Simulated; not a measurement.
# ZnI2, PBE: a self-consistent calculation at fixed positions

Program: an electronic-structure code (development build), plane waves with its own PAW datasets. The cell is disordered. It was generated, and needn't be a real material.

## Input

Lengths are in Å, energies in eV and positions fractional. Keys for the starting density, mixing and convergence are left out.

```yaml
crystal:
  lattice:
    - [5.146781, -0.059381, -0.560021]
    - [-1.518378, 4.75663, -0.789181]
    - [-1.74666, -0.193052, 5.082744]
  atoms:
    - { symbol: Zn, position: [0.34486, 0.703702, 0.1486] }
    - { symbol: I, position: [0.790788, 0.968766, 0.855418] }
    - { symbol: I, position: [0.899091, 0.439068, 0.441905] }
kpoints:
  mp_grid: { grid: [4, 4, 4], shift: [0.0, 0.5, 0.0] }
magnetization:
  spin_polarized: false
scf:
  occupations: { method: fermi_dirac }
  lower_state_search: "off"
hamiltonian:
  pseudopotentials: { kind: paw }
  xc: pbe
basis:
  ecutwfc: 420
```

## Result

- Free energy: -18344.2587 eV per cell, -6114.7529 eV per atom (its zero depends on the PAW datasets)
- Energy extrapolated to zero smearing: -18344.2206 eV per cell
- Valence electrons: 46
- k-points at the start of the run: 32
- Spin: not polarised

Electrons near each atom are the smooth valence density's integral over a sphere (radii in Å: Zn 1.40, I 1.40). The spheres may overlap, only waves up to 11 Å⁻¹ are summed, and the values aren't ionic charges.

| Atom | Electrons |
|---|---|
| Zn 1 | 10.63 |
| I 2 | 14.97 |
| I 3 | 14.97 |

Long-wave Fourier components of the smooth valence density, as the integral over the cell of the density times exp(-iG·r), in electrons:

| h k l | d, Å | Re | Im |
|---|---|---|---|
| 0 0 1 | 4.726 | 1.66 | -2.24 |
| 0 1 0 | 4.692 | -2.16 | 7.21 |
| 1 0 -1 | 4.405 | 2.64 | -7.53 |
| 1 0 0 | 4.367 | 8.26 | 12.2 |
| 1 -1 0 | 4.004 | -12.6 | 15.4 |
| 0 1 -1 | 3.820 | 12.4 | -4.50 |
| 1 -1 -1 | 3.469 | 13.3 | 0.65 |
| 1 1 -1 | 3.005 | 23.1 | 16.7 |
| 0 1 1 | 2.990 | 16.9 | 22.5 |
| 1 -1 1 | 2.761 | 5.48 | 21.5 |
| 1 1 0 | 2.738 | 3.26 | -1.02 |
| 1 0 -2 | 2.671 | 24.5 | -7.55 |
| 1 0 1 | 2.645 | -18.0 | -0.73 |
| 2 -1 -1 | 2.506 | 11.7 | 19.1 |

This state isn't known to be the ground state.
